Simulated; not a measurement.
# Na2AuAgO4, a composed functional: a self-consistent calculation at fixed positions

Program: an electronic-structure code (development build), plane waves with its own PAW datasets. The cell is a crystal's, with a point defect. It was generated, and needn't be a real material.

## Input

Lengths are in Å, energies in eV and positions fractional. Keys for the starting density, mixing and convergence are left out.

```yaml
crystal:
  lattice:
    - [3.925118, 0.019757, 0.038631]
    - [1.93372, -5.680381, 0.115178]
    - [-0.056375, 0.095837, -5.708992]
  atoms:
    - { symbol: Na, position: [0.304409, 0.370896, 0.762422] }
    - { symbol: Na, position: [0.664009, 0.627645, 0.265063] }
    - { symbol: Au, position: [0.004894, 0.025859, 0.751926] }
    - { symbol: Ag, position: [0.011999, 0.975244, 0.24736] }
    - { symbol: O, position: [0.134096, 0.768148, 0.997303] }
    - { symbol: O, position: [0.835329, 0.256017, 0.489935] }
    - { symbol: O, position: [0.855713, 0.257933, 0.987819] }
    - { symbol: O, position: [0.135025, 0.752035, 0.487687] }
kpoints:
  mp_grid: { grid: [5, 3, 3], shift: [0.0, 0.5, 0.5] }
magnetization:
  spin_polarized: false
scf:
  occupations: { method: fermi_dirac }
  lower_state_search: "off"
hamiltonian:
  pseudopotentials: { kind: paw }
  xc:
    exchange: { pbe: { weight: 1.0, kappa: 0.475, mu: 0.2308 } }
    correlation: lda
total_charge: -1
basis:
  ecutwfc: 420
```

## Result

- Free energy: -26157.8029 eV per cell, -3269.7254 eV per atom (its zero depends on the PAW datasets)
- Energy extrapolated to zero smearing: -26157.7589 eV per cell
- Valence electrons: 81
- k-points at the start of the run: 23
- Spin: not polarised

Electrons near each atom are the smooth valence density's integral over a sphere (radii in Å: Na 1.40, Au 1.40, Ag 1.40, O 0.95). The spheres may overlap, only waves up to 11 Å⁻¹ are summed, and the values aren't ionic charges.

| Atom | Electrons |
|---|---|
| Na 1 | 8.39 |
| Na 2 | 8.37 |
| Au 3 | 18.41 |
| Ag 4 | 18.94 |
| O 5 | 5.75 |
| O 6 | 5.64 |
| O 7 | 5.73 |
| O 8 | 5.69 |

Long-wave Fourier components of the smooth valence density, as its integral over the cell times exp(-iG·r), in electrons:

| h k l | d, Å | Re | Im |
|---|---|---|---|
| 0 0 1 | 5.706 | 0.31 | -0.60 |
| 0 1 0 | 5.688 | 21.6 | -0.15 |
| 0 1 -1 | 4.098 | -14.7 | -0.31 |
| 0 1 1 | 3.962 | 16.4 | -1.58 |
| 1 0 0 | 3.722 | 34.0 | -1.35 |
| 1 1 0 | 3.698 | 38.2 | -1.85 |
| 1 1 -1 | 3.146 | 9.11 | 2.84 |
| 1 0 -1 | 3.129 | -10.3 | -1.55 |
| 1 0 1 | 3.106 | 12.3 | -1.22 |
| 1 1 1 | 3.062 | -8.71 | -2.42 |
| 0 0 2 | 2.853 | -18.7 | 4.18 |
| 0 2 0 | 2.844 | 4.12 | 2.00 |
| 1 -1 0 | 2.741 | 20.9 | -1.67 |
| 1 2 0 | 2.712 | 22.8 | 0.76 |

This state isn't known to be the ground state.
